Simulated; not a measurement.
# Au4Sn5Sm2, PBE: a self-consistent calculation at fixed positions

Program: an electronic-structure code (development build), plane waves with its own PAW datasets. The cell is a known structure type with other elements put in, then strained and with its atoms displaced. It was generated, and needn't be a real material.

## Input

Lengths are in Å, energies in eV and positions fractional. Keys for the starting density, mixing and convergence are left out.

```yaml
crystal:
  lattice:
    - [0.009637, 4.628226, -0.006506]
    - [4.593583, 0.009637, -0.017498]
    - [2.351117, 2.337338, -13.028026]
  atoms:
    - { symbol: Au, position: [0.449155, 0.444018, 0.112559] }
    - { symbol: Sn, position: [0.139748, 0.158767, 0.697758] }
    - { symbol: Au, position: [0.528653, 0.54417, 0.917446] }
    - { symbol: Sm, position: [0.683804, 0.67544, 0.635813] }
    - { symbol: Sm, position: [0.994823, 0.007613, 0.99959] }
    - { symbol: Sn, position: [0.290309, 0.780055, 0.424621] }
    - { symbol: Sn, position: [0.791012, 0.290258, 0.422589] }
    - { symbol: Sn, position: [0.40542, 0.904309, 0.198784] }
    - { symbol: Sn, position: [0.894003, 0.399167, 0.199939] }
    - { symbol: Au, position: [0.101913, 0.601817, 0.811661] }
    - { symbol: Au, position: [0.589345, 0.106971, 0.809013] }
kpoints:
  mp_grid: { grid: [4, 4, 2], shift: [0.0, 0.0, 0.5] }
magnetization:
  spin_polarized: false
scf:
  occupations: { method: fermi_dirac }
  lower_state_search: "off"
hamiltonian:
  pseudopotentials: { kind: paw }
  xc: pbe
basis:
  ecutwfc: 420
```

## Result

- Free energy: -99201.6166 eV per cell, -9018.3288 eV per atom (its zero depends on the PAW datasets)
- Energy extrapolated to zero smearing: -99200.7482 eV per cell
- Valence electrons: 178
- k-points at the start of the run: 16
- Spin: not polarised

Electrons near each atom are the smooth valence density's integral over a sphere (radii in Å: Au 1.40, Sn 1.40, Sm 1.40). The spheres may overlap, only waves up to 11 Å⁻¹ are summed, and the values aren't ionic charges.

| Atom | Electrons |
|---|---|
| Au 1 | 18.24 |
| Sn 2 | 12.38 |
| Au 3 | 18.03 |
| Sm 4 | 13.64 |
| Sm 5 | 13.59 |
| Sn 6 | 12.13 |
| Sn 7 | 12.14 |
| Sn 8 | 12.40 |
| Sn 9 | 12.39 |
| Au 10 | 17.96 |
| Au 11 | 17.96 |

Long-wave Fourier components of the smooth valence density, as its integral over the cell times exp(-iG·r), in electrons:

| h k l | d, Å | Re | Im |
|---|---|---|---|
| 0 0 1 | 13.016 | 29.1 | 17.7 |
| 0 0 2 | 6.508 | -16.9 | 5.90 |
| 1 0 1 | 4.559 | -14.8 | -1.00 |
| 1 0 0 | 4.554 | -16.7 | 0.43 |
| 0 1 1 | 4.529 | -14.5 | -1.62 |
| 0 1 0 | 4.518 | -17.4 | -0.71 |
| 0 0 3 | 4.339 | -24.6 | -18.4 |
| 1 0 2 | 4.088 | -2.46 | 7.57 |
| 1 0 -1 | 4.079 | -8.33 | -9.49 |
| 0 1 2 | 4.072 | -6.19 | 8.91 |
| 0 1 -1 | 4.047 | -5.12 | -8.06 |
| 1 0 3 | 3.464 | 3.45 | -1.95 |
| 0 1 3 | 3.458 | 0.03 | -4.24 |
| 1 0 -2 | 3.454 | -1.27 | 3.14 |

This state isn't known to be the ground state.
